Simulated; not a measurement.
# Ir2Ge2Yb, PBE: a self-consistent calculation at fixed positions

Program: an electronic-structure code (development build), plane waves with its own PAW datasets. The cell is a known structure type with other elements put in, at an estimated volume. It was generated, and needn't be a real material.

## Input

Lengths are in Å, energies in eV and positions fractional. Keys for the starting density, mixing and convergence are left out.

```yaml
crystal:
  lattice:
    - [0.0, 4.141044, 0.0]
    - [4.141044, 0.0, 0.0]
    - [2.070522, 2.070522, -4.815032]
  atoms:
    - { symbol: Ir, position: [0.75, 0.25, 0.5] }
    - { symbol: Ir, position: [0.25, 0.75, 0.5] }
    - { symbol: Ge, position: [0.38, 0.38, 0.24] }
    - { symbol: Ge, position: [0.62, 0.62, 0.76] }
    - { symbol: Yb, position: [0.0, 0.0, 0.0] }
kpoints:
  mp_grid: { grid: [5, 5, 4], shift: [0.0, 0.0, 0.0] }
magnetization:
  spin_polarized: false
scf:
  occupations: { method: cold, width: 0.1797 }
  lower_state_search: "off"
hamiltonian:
  pseudopotentials: { kind: paw }
  xc: pbe
basis:
  ecutwfc: 420
```

## Result

- Free energy: -46258.3787 eV per cell, -9251.6757 eV per atom (its zero depends on the PAW datasets)
- Energy extrapolated to zero smearing: -46258.4580 eV per cell
- Valence electrons: 86
- k-points at the start of the run: 33
- Spin: not polarised

Electrons near each atom are the smooth valence density's integral over a sphere (radii in Å: Ir 1.40, Ge 1.40, Yb 1.40). The spheres may overlap, only waves up to 11 Å⁻¹ are summed, and the values aren't ionic charges.

| Atom | Electrons |
|---|---|
| Ir 1 | 16.26 |
| Ir 2 | 16.26 |
| Ge 3 | 13.74 |
| Ge 4 | 13.74 |
| Yb 5 | 22.22 |

Long-wave Fourier components of the smooth valence density, as its integral over the cell times exp(-iG·r), in electrons:

| h k l | d, Å | Re | Im |
|---|---|---|---|
| 0 0 1 | 4.815 | -5.61 | 0.00 |
| 0 1 0 | 3.804 | 2.70 | 0.00 |
| 0 1 1 | 3.804 | 2.70 | 0.00 |
| 1 0 0 | 3.804 | 2.70 | 0.00 |
| 1 0 1 | 3.804 | 2.70 | 0.00 |
| 1 1 1 | 2.928 | 15.8 | 0.00 |
| 1 -1 0 | 2.928 | 15.8 | 0.00 |
| 0 1 2 | 2.537 | 25.8 | 0.00 |
| 0 1 -1 | 2.537 | 25.8 | 0.00 |
| 1 0 2 | 2.537 | 25.8 | 0.00 |
| 1 0 -1 | 2.537 | 25.8 | 0.00 |
| 1 1 0 | 2.502 | 31.8 | 0.00 |
| 1 1 2 | 2.502 | 31.8 | 0.00 |
| 1 -1 1 | 2.502 | 31.8 | 0.00 |

This state isn't known to be the ground state.
